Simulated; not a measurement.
# K2ReO6Mg, r2SCAN: a self-consistent calculation at fixed positions

Program: an electronic-structure code (development build), plane waves with its own PAW datasets. The cell is a known structure type with other elements put in, then strained and with its atoms displaced. It was generated, and needn't be a real material.

## Input

Lengths are in Å, energies in eV and positions fractional. Keys for the starting density, mixing and convergence are left out.

```yaml
crystal:
  lattice:
    - [-0.014104, 3.962701, 3.978865]
    - [3.970185, -0.022352, 3.987113]
    - [3.989783, 3.990548, -0.04195]
  atoms:
    - { symbol: K, position: [0.240438, 0.243906, 0.248858] }
    - { symbol: K, position: [0.744532, 0.751447, 0.751518] }
    - { symbol: Re, position: [0.995303, 0.004186, 0.001442] }
    - { symbol: O, position: [0.765568, 0.265012, 0.240024] }
    - { symbol: O, position: [0.235011, 0.75935, 0.244392] }
    - { symbol: O, position: [0.232403, 0.755431, 0.761607] }
    - { symbol: O, position: [0.753174, 0.245731, 0.764596] }
    - { symbol: O, position: [0.235531, 0.243306, 0.763558] }
    - { symbol: O, position: [0.75295, 0.764493, 0.248727] }
    - { symbol: Mg, position: [0.502611, 0.484931, 0.500684] }
kpoints:
  mp_grid: { grid: [4, 4, 4], shift: [0.5, 0.0, 0.5] }
magnetization:
  spin_polarized: false
scf:
  occupations: { method: fermi_dirac, width: 0.0224 }
  lower_state_search: "off"
hamiltonian:
  pseudopotentials: { kind: paw }
  xc: r2scan
basis:
  ecutwfc: 500
```

## Result

- Free energy: -19307.3147 eV per cell, -1930.7315 eV per atom (its zero depends on the PAW datasets)
- Energy extrapolated to zero smearing: -19307.3052 eV per cell
- Valence electrons: 79
- k-points at the start of the run: 32
- Spin: not polarised

Electrons near each atom are the smooth valence density's integral over a sphere (radii in Å: K 1.40, Re 1.40, O 0.95, Mg 1.40). The spheres may overlap, only waves up to 11 Å⁻¹ are summed, and the values aren't ionic charges.

| Atom | Electrons |
|---|---|
| K 1 | 7.91 |
| K 2 | 7.91 |
| Re 3 | 14.36 |
| O 4 | 5.68 |
| O 5 | 5.67 |
| O 6 | 5.65 |
| O 7 | 5.69 |
| O 8 | 5.70 |
| O 9 | 5.67 |
| Mg 10 | 9.74 |

Long-wave Fourier components of the smooth valence density, as its integral over the cell times exp(-iG·r), in electrons:

| h k l | d, Å | Re | Im |
|---|---|---|---|
| 0 0 1 | 4.645 | 4.73 | -0.12 |
| 0 1 0 | 4.615 | 3.88 | -1.09 |
| 1 0 0 | 4.602 | 5.16 | 0.53 |
| 1 1 1 | 4.580 | 2.98 | -0.71 |
| 1 1 0 | 4.004 | 15.7 | -0.62 |
| 1 0 1 | 3.988 | 15.8 | -0.64 |
| 0 1 1 | 3.987 | 15.6 | -0.19 |
| 0 1 -1 | 2.843 | 15.3 | -0.03 |
| 1 0 -1 | 2.837 | 15.4 | 0.47 |
| 1 1 2 | 2.821 | 15.2 | 1.28 |
| 1 -1 0 | 2.818 | 15.2 | -0.60 |
| 1 2 1 | 2.813 | 15.2 | 2.99 |
| 2 1 1 | 2.808 | 15.1 | 0.78 |
| 1 1 -1 | 2.427 | 0.55 | -0.54 |

This state isn't known to be the ground state.
